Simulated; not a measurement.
# CsTeAg5S2, PBE: a self-consistent calculation at fixed positions

Program: an electronic-structure code (development build), plane waves with its own PAW datasets. The cell is a slab in vacuum. It was generated, and needn't be a real material.

## Input

Lengths are in Å, energies in eV and positions fractional. Keys for the starting density, mixing and convergence are left out.

```yaml
crystal:
  lattice:
    - [4.250608, 0.0, 0.0]
    - [0.005036, 4.22968, 0.0]
    - [0.0, 0.0, 27.42000077]
  atoms:
    - { symbol: Cs, position: [0.465572, 0.424801, 0.54161045] }
    - { symbol: Te, position: [0.504834, 0.521728, 0.33188929] }
    - { symbol: Ag, position: [0.997457, 0.967233, 0.33268083] }
    - { symbol: Ag, position: [0.969344, 0.443171, 0.41032167] }
    - { symbol: Ag, position: [0.481499, 0.92804, 0.41967186] }
    - { symbol: Ag, position: [0.956493, 0.342022, 0.66516382] }
    - { symbol: Ag, position: [0.42691, 0.855442, 0.66811071] }
    - { symbol: S, position: [0.981752, 0.925766, 0.46328149] }
    - { symbol: S, position: [0.96184, 0.833372, 0.61353197] }
kpoints:
  mp_grid: { grid: [4, 4, 1], shift: [0.5, 0.0, 0.0] }
magnetization:
  spin_polarized: false
scf:
  occupations: { method: fermi_dirac }
hamiltonian:
  pseudopotentials: { kind: paw }
  xc: pbe
basis:
  ecutwfc: 420
efield:
  axis: 3
  dipole_correction: true
  amplitude: 0.298
```

## Result

- Free energy: -52408.7844 eV per cell, -5823.1983 eV per atom (its zero depends on the PAW datasets)
- Energy extrapolated to zero smearing: -52408.7351 eV per cell
- Valence electrons: 132
- k-points at the start of the run: 8
- Spin: not polarised

Electrons near each atom are the smooth valence density's integral over a sphere (radii in Å: Cs 1.40, Te 1.40, Ag 1.40, S 1.32). The spheres may overlap, only waves up to 11 Å⁻¹ are summed, and the values aren't ionic charges.

| Atom | Electrons |
|---|---|
| Cs 1 | 6.70 |
| Te 2 | 14.05 |
| Ag 3 | 17.94 |
| Ag 4 | 18.07 |
| Ag 5 | 18.13 |
| Ag 6 | 17.99 |
| Ag 7 | 17.96 |
| S 8 | 5.39 |
| S 9 | 5.29 |

Long-wave Fourier components of the smooth valence density, as the integral over the cell of the density times exp(-iG·r), in electrons:

| h k l | d, Å | Re | Im |
|---|---|---|---|
| 0 0 1 | 27.420 | -87.4 | -12.0 |
| 0 0 2 | 13.710 | -4.77 | 22.3 |
| 0 0 3 | 9.140 | 63.4 | -28.7 |
| 0 0 4 | 6.855 | -49.3 | 28.1 |
| 0 0 5 | 5.484 | -2.23 | -18.6 |
| 0 0 6 | 4.570 | 27.6 | 1.94 |
| 1 0 0 | 4.251 | 7.26 | -0.54 |
| 0 1 0 | 4.230 | 4.76 | 8.39 |
| 1 0 1 | 4.200 | -0.70 | -2.47 |
| 1 0 -1 | 4.200 | -7.36 | 2.22 |
| 0 1 1 | 4.180 | 1.05 | -6.60 |
| 0 1 -1 | 4.180 | -6.39 | -4.00 |
| 1 0 2 | 4.060 | -6.82 | 3.90 |
| 1 0 -2 | 4.060 | 0.36 | -1.66 |

This state isn't known to be the ground state.
